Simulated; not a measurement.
# NiLa, a composed functional: a self-consistent calculation at fixed positions

Program: an electronic-structure code (development build), plane waves with its own PAW datasets. The cell is a known structure type with other elements put in, at an estimated volume. It was generated, and needn't be a real material.

## Input

Lengths are in Å, energies in eV and positions fractional. Keys for the starting density, mixing and convergence are left out.

```yaml
crystal:
  lattice:
    - [3.52361, 0.0, 0.0]
    - [0.0, 3.52361, 0.0]
    - [0.0, 0.0, 3.52361]
  atoms:
    - { symbol: Ni, position: [0.0, 0.0, 0.0], spin: 2.0 }
    - { symbol: La, position: [0.5, 0.5, 0.5] }
kpoints:
  mp_grid: { grid: [5, 5, 5], shift: [0, 0, 0] }
magnetization:
  spin_polarized: true
scf:
  occupations: { method: cold, width: 0.0242 }
hamiltonian:
  pseudopotentials: { kind: paw }
  xc:
    exchange: pbe
    correlation: pbe
    exx: { coeff: 0.106, omega: 0.275 }
basis:
  ecutwfc: 420
```

## Result

- Free energy: -12091.1356 eV per cell, -6045.5678 eV per atom (its zero depends on the PAW datasets)
- Energy extrapolated to zero smearing: -12091.1354 eV per cell
- Valence electrons: 29
- k-points at the start of the run: 10
- Spin: collinear
- Total spin moment of the cell: about 0.1 μB

Electrons near each atom are the smooth valence density's integral over a sphere (radii in Å: Ni 1.38, La 1.40). The spheres may overlap, only waves up to 11 Å⁻¹ are summed, and the values aren't ionic charges. The spin moments are the program's own, from other spheres that don't overlap.

| Atom | Electrons | Spin moment, μB |
|---|---|---|
| Ni 1 | 17.57 | 0.06 |
| La 2 | 8.35 | 0.03 |

Long-wave Fourier components of the smooth valence density, as the integral over the cell of the density times exp(-iG·r), in electrons:

| h k l | d, Å | Re | Im |
|---|---|---|---|
| 0 0 1 | 3.524 | 9.60 | 0.00 |
| 0 1 0 | 3.524 | 9.60 | 0.00 |
| 1 0 0 | 3.524 | 9.60 | 0.00 |
| 0 1 1 | 2.492 | 15.0 | 0.00 |
| 0 1 -1 | 2.492 | 15.0 | 0.00 |
| 1 0 1 | 2.492 | 15.0 | 0.00 |
| 1 0 -1 | 2.492 | 15.0 | 0.00 |
| 1 1 0 | 2.492 | 15.0 | 0.00 |
| 1 -1 0 | 2.492 | 15.0 | 0.00 |
| 1 1 1 | 2.034 | 9.02 | 0.00 |
| 1 1 -1 | 2.034 | 9.02 | 0.00 |
| 1 -1 1 | 2.034 | 9.02 | 0.00 |
| 1 -1 -1 | 2.034 | 9.02 | 0.00 |
| 0 0 2 | 1.762 | 10.1 | 0.00 |

This state isn't known to be the ground state.
